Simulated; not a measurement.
# Cs2CdCl4Br, r2SCAN: a self-consistent calculation at fixed positions

Program: an electronic-structure code (development build), plane waves with its own PAW datasets. The cell is a crystal's, with a point defect. It was generated, and needn't be a real material.

## Input

Lengths are in Å, energies in eV and positions fractional. Keys for the starting density, mixing and convergence are left out.

```yaml
crystal:
  lattice:
    - [-0.085039, 5.542528, -0.005055]
    - [5.481845, -0.085039, 0.029032]
    - [2.651819, 2.736856, -8.557966]
  atoms:
    - { symbol: Cs, position: [0.354223, 0.355345, 0.279878] }
    - { symbol: Cs, position: [0.633021, 0.641599, 0.726075] }
    - { symbol: Cd, position: [0.988244, 0.999514, 0.998653] }
    - { symbol: Cl, position: [0.152896, 0.153981, 0.694833] }
    - { symbol: Cl, position: [0.858781, 0.858174, 0.30394] }
    - { symbol: Cl, position: [0.495935, 0.017884, 0.99126] }
    - { symbol: Cl, position: [0.987617, 0.508543, 0.997491] }
    - { symbol: Br, position: [0.223141, 0.761261, 0.499334] }
kpoints:
  mp_grid: { grid: [4, 4, 2], shift: [0.0, 0.0, 0.0] }
magnetization:
  spin_polarized: false
scf:
  occupations: { method: fermi_dirac }
  lower_state_search: "off"
hamiltonian:
  pseudopotentials: { kind: paw }
  xc: r2scan
basis:
  ecutwfc: 500
```

## Result

- Free energy: -26779.0982 eV per cell, -3347.3873 eV per atom (its zero depends on the PAW datasets)
- Energy extrapolated to zero smearing: -26779.0030 eV per cell
- Valence electrons: 73
- k-points at the start of the run: 20
- Spin: not polarised

Electrons near each atom are the smooth valence density's integral over a sphere (radii in Å: Cs 1.40, Cd 1.40, Cl 1.28, Br 1.40). The spheres may overlap, only waves up to 11 Å⁻¹ are summed, and the values aren't ionic charges.

| Atom | Electrons |
|---|---|
| Cs 1 | 6.69 |
| Cs 2 | 6.69 |
| Cd 3 | 18.47 |
| Cl 4 | 6.15 |
| Cl 5 | 6.14 |
| Cl 6 | 6.21 |
| Cl 7 | 6.22 |
| Br 8 | 5.99 |

Long-wave Fourier components of the smooth valence density, as its integral over the cell times exp(-iG·r), in electrons:

| h k l | d, Å | Re | Im |
|---|---|---|---|
| 0 0 1 | 8.570 | 18.5 | 0.63 |
| 1 0 1 | 5.274 | 14.5 | 6.38 |
| 1 0 0 | 5.269 | 17.1 | -4.26 |
| 0 1 0 | 5.236 | 16.7 | 4.70 |
| 0 1 1 | 5.203 | 15.0 | -5.35 |
| 0 0 2 | 4.285 | 13.3 | 1.32 |
| 1 0 2 | 3.981 | 14.9 | -2.68 |
| 0 1 -1 | 3.976 | 14.1 | -4.19 |
| 1 0 -1 | 3.974 | 13.6 | 6.49 |
| 1 -1 0 | 3.958 | 20.6 | -0.90 |
| 0 1 2 | 3.934 | 14.2 | 4.71 |
| 1 1 1 | 3.837 | 19.9 | 0.47 |
| 1 -1 1 | 3.605 | 5.24 | 0.55 |
| 1 -1 -1 | 3.581 | 5.64 | 0.85 |

This state isn't known to be the ground state.
